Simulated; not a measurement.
# CoNi2Nb, a composed functional: a self-consistent calculation at fixed positions

Program: an electronic-structure code (development build), plane waves with its own PAW datasets. The cell is a known structure type with other elements put in, at an estimated volume. It was generated, and needn't be a real material.

## Input

Lengths are in Å, energies in eV and positions fractional. Keys for the starting density, mixing and convergence are left out.

```yaml
crystal:
  lattice:
    - [3.736655, 0.0, 0.0]
    - [0.0, 3.736655, 0.0]
    - [0.0, 0.0, 3.665229]
  atoms:
    - { symbol: Co, position: [0.5, 0.5, 0.0] }
    - { symbol: Ni, position: [0.0, 0.5, 0.5] }
    - { symbol: Ni, position: [0.5, 0.0, 0.5] }
    - { symbol: Nb, position: [0.0, 0.0, 0.0] }
kpoints:
  mp_grid: { grid: [3, 3, 3], shift: [0, 0, 0] }
magnetization:
  spin_polarized: false
scf:
  occupations: { method: gaussian, width: 0.1752 }
hamiltonian:
  pseudopotentials: { kind: paw }
  xc:
    exchange: pbe
    correlation: pbe
    exx: [{ coeff: 0.212, omega: 1.12 }, { coeff: 0.096 }]
basis:
  ecutwfc: 420
```

## Result

The hybrid ran on the mesh above. Its free energy and density were then corrected to a 5×5×5 mesh, by adding the change that a PBE run showed between the two meshes.

- Free energy: -21355.1216 eV per cell, -5338.7804 eV per atom (its zero depends on the PAW datasets)
- Valence electrons: 66
- k-points at the start of the run: 6
- Spin: not polarised

Electrons near each atom are the smooth valence density's integral over a sphere (radii in Å: Co 1.39, Ni 1.38, Nb 1.40). The spheres may overlap, only waves up to 11 Å⁻¹ are summed, and the values aren't ionic charges.

| Atom | Electrons |
|---|---|
| Co 1 | 16.88 |
| Ni 2 | 17.94 |
| Ni 3 | 17.94 |
| Nb 4 | 11.35 |

Long-wave Fourier components of the smooth valence density, as its integral over the cell times exp(-iG·r), in electrons:

| h k l | d, Å | Re | Im |
|---|---|---|---|
| 0 1 0 | 3.737 | -5.67 | 0.00 |
| 1 0 0 | 3.737 | -5.67 | 0.00 |
| 0 0 1 | 3.665 | -7.71 | 0.00 |
| 1 1 0 | 2.642 | -8.03 | 0.00 |
| 1 -1 0 | 2.642 | -8.03 | 0.00 |
| 0 1 1 | 2.617 | -6.02 | 0.00 |
| 0 1 -1 | 2.617 | -6.02 | 0.00 |
| 1 0 1 | 2.617 | -6.02 | 0.00 |
| 1 0 -1 | 2.617 | -6.02 | 0.00 |
| 1 1 1 | 2.143 | 36.4 | 0.00 |
| 1 1 -1 | 2.143 | 36.4 | 0.00 |
| 1 -1 1 | 2.143 | 36.4 | 0.00 |
| 1 -1 -1 | 2.143 | 36.4 | 0.00 |
| 0 2 0 | 1.868 | 31.9 | 0.00 |

This state isn't known to be the ground state.
